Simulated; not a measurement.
# InMn3, PBE: a self-consistent calculation at fixed positions

Program: an electronic-structure code (development build), plane waves with its own PAW datasets. The cell is a known structure type with other elements put in, at an estimated volume. It was generated, and needn't be a real material.

## Input

Lengths are in Å, energies in eV and positions fractional. Keys for the starting density, mixing and convergence are left out.

```yaml
crystal:
  lattice:
    - [3.986474, 0.0, 0.0]
    - [0.0, 3.986474, 0.0]
    - [0.0, 0.0, 3.986474]
  atoms:
    - { symbol: In, position: [0.0, 0.0, 0.0] }
    - { symbol: Mn, position: [0.0, 0.5, 0.5] }
    - { symbol: Mn, position: [0.5, 0.0, 0.5] }
    - { symbol: Mn, position: [0.5, 0.5, 0.0] }
kpoints:
  mp_grid: { grid: [5, 5, 5], shift: [0.0, 0.0, 0.0] }
magnetization:
  spin_polarized: false
scf:
  occupations: { method: fermi_dirac }
  lower_state_search: "off"
hamiltonian:
  pseudopotentials: { kind: paw }
  xc: pbe
basis:
  ecutwfc: 420
```

## Result

- Free energy: -17291.1590 eV per cell, -4322.7898 eV per atom (its zero depends on the PAW datasets)
- Energy extrapolated to zero smearing: -17290.9468 eV per cell
- Valence electrons: 58
- k-points at the start of the run: 10
- Spin: not polarised

Electrons near each atom are the smooth valence density's integral over a sphere (radii in Å: In 1.40, Mn 1.40). The spheres may overlap, only waves up to 11 Å⁻¹ are summed, and the values aren't ionic charges.

| Atom | Electrons |
|---|---|
| In 1 | 11.70 |
| Mn 2 | 14.31 |
| Mn 3 | 14.31 |
| Mn 4 | 14.31 |

Long-wave Fourier components of the smooth valence density, as the integral over the cell of the density times exp(-iG·r), in electrons:

| h k l | d, Å | Re | Im |
|---|---|---|---|
| 0 0 1 | 3.986 | -2.73 | 0.00 |
| 0 1 0 | 3.986 | -2.73 | 0.00 |
| 1 0 0 | 3.986 | -2.73 | 0.00 |
| 0 1 1 | 2.819 | -2.81 | 0.00 |
| 0 1 -1 | 2.819 | -2.81 | 0.00 |
| 1 0 1 | 2.819 | -2.81 | 0.00 |
| 1 0 -1 | 2.819 | -2.81 | 0.00 |
| 1 1 0 | 2.819 | -2.81 | 0.00 |
| 1 -1 0 | 2.819 | -2.81 | 0.00 |
| 1 1 1 | 2.302 | 31.2 | 0.00 |
| 1 1 -1 | 2.302 | 31.2 | 0.00 |
| 1 -1 1 | 2.302 | 31.2 | 0.00 |
| 1 -1 -1 | 2.302 | 31.2 | 0.00 |
| 0 0 2 | 1.993 | 27.0 | 0.00 |

This state isn't known to be the ground state. Spin polarisation was switched off, and a magnetic state may lie much lower.
